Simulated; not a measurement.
# Os2Mo6, r2SCAN: a self-consistent calculation at fixed positions

Program: an electronic-structure code (development build), plane waves with its own PAW datasets. The cell is a crystal's, with a point defect. It was generated, and needn't be a real material.

## Input

Lengths are in Å, energies in eV and positions fractional. Keys for the starting density, mixing and convergence are left out.

```yaml
crystal:
  lattice:
    - [5.061305, -0.040342, 0.058777]
    - [-0.040342, 4.910335, -0.018533]
    - [0.058777, -0.018533, 5.048774]
  atoms:
    - { symbol: Os, position: [0.995721, 0.990848, 0.99653] }
    - { symbol: Mo, position: [0.47134, 0.502715, 0.523593] }
    - { symbol: Mo, position: [0.240068, 0.998773, 0.487098] }
    - { symbol: Mo, position: [0.444491, 0.735437, 0.026356] }
    - { symbol: Mo, position: [0.759507, 0.003251, 0.50333] }
    - { symbol: Os, position: [0.516433, 0.251539, 0.007221] }
    - { symbol: Mo, position: [0.001498, 0.503185, 0.758859] }
    - { symbol: Mo, position: [0.997597, 0.524528, 0.2477] }
kpoints:
  mp_grid: { grid: [4, 4, 4], shift: [0.0, 0.5, 0.0] }
magnetization:
  spin_polarized: false
scf:
  occupations: { method: fermi_dirac }
  lower_state_search: "off"
hamiltonian:
  pseudopotentials: { kind: paw }
  xc: r2scan
basis:
  ecutwfc: 500
```

## Result

- Free energy: -52599.1886 eV per cell, -6574.8986 eV per atom (its zero depends on the PAW datasets)
- Energy extrapolated to zero smearing: -52599.0718 eV per cell
- Valence electrons: 116
- k-points at the start of the run: 32
- Spin: not polarised

Electrons near each atom are the smooth valence density's integral over a sphere (radii in Å: Os 1.40, Mo 1.40). The spheres may overlap, only waves up to 11 Å⁻¹ are summed, and the values aren't ionic charges.

| Atom | Electrons |
|---|---|
| Os 1 | 15.06 |
| Mo 2 | 12.89 |
| Mo 3 | 12.90 |
| Mo 4 | 12.98 |
| Mo 5 | 12.80 |
| Os 6 | 14.98 |
| Mo 7 | 12.92 |
| Mo 8 | 12.92 |

Long-wave Fourier components of the smooth valence density, as its integral over the cell times exp(-iG·r), in electrons:

| h k l | d, Å | Re | Im |
|---|---|---|---|
| 1 0 0 | 5.060 | 2.32 | -4.09 |
| 0 0 1 | 5.048 | 4.32 | -1.18 |
| 0 1 0 | 4.910 | 0.74 | 0.89 |
| 1 0 1 | 3.616 | -0.91 | 0.66 |
| 1 -1 0 | 3.552 | -0.89 | -1.99 |
| 1 0 -1 | 3.533 | 0.95 | -0.84 |
| 0 1 -1 | 3.532 | -2.26 | 0.48 |
| 0 1 1 | 3.507 | 2.09 | -2.69 |
| 1 1 0 | 3.496 | 7.86 | 6.22 |
| 1 -1 1 | 2.935 | -3.79 | -1.97 |
| 1 1 1 | 2.889 | 3.08 | 2.25 |
| 1 -1 -1 | 2.876 | -1.01 | -4.90 |
| 1 1 -1 | 2.859 | 4.73 | 1.05 |
| 2 0 0 | 2.530 | 25.6 | 5.19 |

This state isn't known to be the ground state.
